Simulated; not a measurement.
# Ho2P2, a composed functional +U: a self-consistent calculation at fixed positions

Program: an electronic-structure code (development build), plane waves with its own PAW datasets. The cell is a known structure type with other elements put in, at an estimated volume. It was generated, and needn't be a real material.

## Input

Lengths are in Å, energies in eV and positions fractional. Keys for the starting density, mixing and convergence are left out.

```yaml
crystal:
  lattice:
    - [2.813342, 2.813342, 5.626684]
    - [5.626684, 2.813342, 2.813342]
    - [2.813342, 5.626684, 2.813342]
  atoms:
    - { symbol: Ho, position: [0.0, 0.0, 0.0], spin: 4.0 }
    - { symbol: Ho, position: [0.5, 0.5, 0.5], spin: -4.0 }
    - { symbol: P, position: [0.25, 0.25, 0.25], spin: 0.0 }
    - { symbol: P, position: [0.75, 0.75, 0.75], spin: 0.0 }
kpoints:
  mp_grid: { grid: [5, 5, 5], shift: [0.0, 0.0, 0.0] }
magnetization:
  spin_polarized: true
scf:
  occupations: { method: fermi_dirac }
hamiltonian:
  pseudopotentials: { kind: paw }
  xc:
    exchange: { pbe: { weight: 1.0, kappa: 0.617, mu: 0.123 } }
    correlation: lyp
  hubbard:
    projectors: all-electron-ortho-atomic
    sites: [{ species: Ho, l: f, u: 7.91, j: 0.41 }]
basis:
  ecutwfc: 420
```

## Result

- Free energy: -23846.8690 eV per cell, -5961.7173 eV per atom (its zero depends on the PAW datasets)
- Energy extrapolated to zero smearing: -23846.8612 eV per cell
- Valence electrons: 52
- k-points at the start of the run: 63 (the crystal's symmetry wasn't imposed)
- Spin: collinear
- Total spin moment of the cell: about 0.0 μB

Electrons near each atom are the smooth valence density's integral over a sphere (radii in Å: Ho 1.40, P 1.39). The spheres may overlap, only waves up to 11 Å⁻¹ are summed, and the values aren't ionic charges. The spin moments are the program's own, from other spheres that don't overlap.

| Atom | Electrons | Spin moment, μB |
|---|---|---|
| Ho 1 | 18.79 | 4.02 |
| Ho 2 | 18.79 | -4.02 |
| P 3 | 4.66 | 0.00 |
| P 4 | 4.66 | 0.00 |

Long-wave Fourier components of the smooth valence density, as its integral over the cell times exp(-iG·r), in electrons:

| h k l | d, Å | Re | Im |
|---|---|---|---|
| 0 1 1 | 3.249 | 23.8 | 0.00 |
| 1 0 1 | 3.249 | 23.8 | 0.00 |
| 1 1 0 | 3.249 | 23.8 | 0.00 |
| 2 2 2 | 3.249 | 23.8 | 0.00 |
| 1 1 2 | 2.813 | 28.7 | 0.00 |
| 1 2 1 | 2.813 | 28.7 | 0.00 |
| 2 1 1 | 2.813 | 28.7 | 0.00 |
| 0 1 -1 | 1.989 | 18.9 | 0.00 |
| 1 0 -1 | 1.989 | 18.9 | 0.00 |
| 1 -1 0 | 1.989 | 18.9 | 0.00 |
| 2 3 3 | 1.989 | 18.9 | 0.00 |
| 3 2 3 | 1.989 | 18.9 | 0.00 |
| 3 3 2 | 1.989 | 18.9 | 0.00 |
| 0 0 2 | 1.696 | 14.9 | 0.00 |

This state isn't known to be the ground state. An open f shell has many self-consistent states, and a run often ends in a higher one.
